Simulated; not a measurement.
# Co2O6BaPr, a composed functional: a self-consistent calculation at fixed positions

Program: an electronic-structure code (development build), plane waves with its own PAW datasets. The cell is a slab in vacuum. It was generated, and needn't be a real material.

## Input

Lengths are in Å, energies in eV and positions fractional. Keys for the starting density, mixing and convergence are left out.

```yaml
crystal:
  lattice:
    - [7.649957, 0.0, 0.0]
    - [-0.016892, -3.905434, 0.0]
    - [0.0, 0.0, 19.02986596]
  atoms:
    - { symbol: Co, position: [0.242141, 0.484624, 0.5529163] }
    - { symbol: Co, position: [0.740188, 0.492726, 0.5505561] }
    - { symbol: O, position: [0.223787, 0.995761, 0.55076189] }
    - { symbol: O, position: [0.205776, 0.510871, 0.44804871] }
    - { symbol: O, position: [0.777549, 0.992636, 0.55333369] }
    - { symbol: O, position: [0.785756, 0.486745, 0.45210173] }
    - { symbol: Ba, position: [0.008158, 0.018071, 0.45178898] }
    - { symbol: Pr, position: [0.502106, 0.985404, 0.44666631] }
    - { symbol: O, position: [0.992081, 0.503093, 0.54418067] }
    - { symbol: O, position: [0.501272, 0.487333, 0.54494977] }
kpoints:
  mp_grid: { grid: [3, 5, 1], shift: [0.0, 0.5, 0.0] }
magnetization:
  spin_polarized: false
scf:
  occupations: { method: gaussian, width: 0.1963 }
  lower_state_search: "off"
hamiltonian:
  pseudopotentials: { kind: paw }
  xc: { exchange: { slater: 0.37, rpw86: 0.63 }, correlation: pbesol }
efield:
  axis: 3
  dipole_correction: true
  amplitude: 0.171
basis:
  ecutwfc: 420
```

## Result

- Free energy: -26410.9603 eV per cell, -2641.0960 eV per atom (its zero depends on the PAW datasets)
- Energy extrapolated to zero smearing: -26410.6511 eV per cell
- Valence electrons: 93
- k-points at the start of the run: 8
- Spin: not polarised

Electrons near each atom are the smooth valence density's integral over a sphere (radii in Å: Co 1.39, O 0.95, Ba 1.40, Pr 1.40). The spheres may overlap, only waves up to 11 Å⁻¹ are summed, and the values aren't ionic charges.

| Atom | Electrons |
|---|---|
| Co 1 | 16.98 |
| Co 2 | 17.32 |
| O 3 | 5.53 |
| O 4 | 5.54 |
| O 5 | 5.50 |
| O 6 | 5.53 |
| Ba 7 | 7.55 |
| Pr 8 | 10.21 |
| O 9 | 5.54 |
| O 10 | 5.57 |

Long-wave Fourier components of the smooth valence density, as its integral over the cell times exp(-iG·r), in electrons:

| h k l | d, Å | Re | Im |
|---|---|---|---|
| 0 0 1 | 19.030 | -87.2 | 7.26 |
| 0 0 2 | 9.515 | 71.3 | -14.0 |
| 1 0 0 | 7.650 | 2.02 | 0.09 |
| 1 0 1 | 7.098 | -2.14 | 0.56 |
| 1 0 -1 | 7.098 | -1.82 | -0.94 |
| 0 0 3 | 6.343 | -48.5 | 19.6 |
| 1 0 2 | 5.962 | 2.12 | -0.86 |
| 1 0 -2 | 5.962 | 1.57 | 1.74 |
| 1 0 3 | 4.883 | -1.91 | 0.80 |
| 1 0 -3 | 4.883 | -1.24 | -2.32 |
| 0 0 4 | 4.758 | 23.0 | -23.3 |
| 1 0 4 | 4.040 | 1.54 | -0.48 |
| 1 0 -4 | 4.040 | 0.86 | 2.57 |
| 0 1 0 | 3.905 | -25.1 | -1.86 |

This state isn't known to be the ground state.
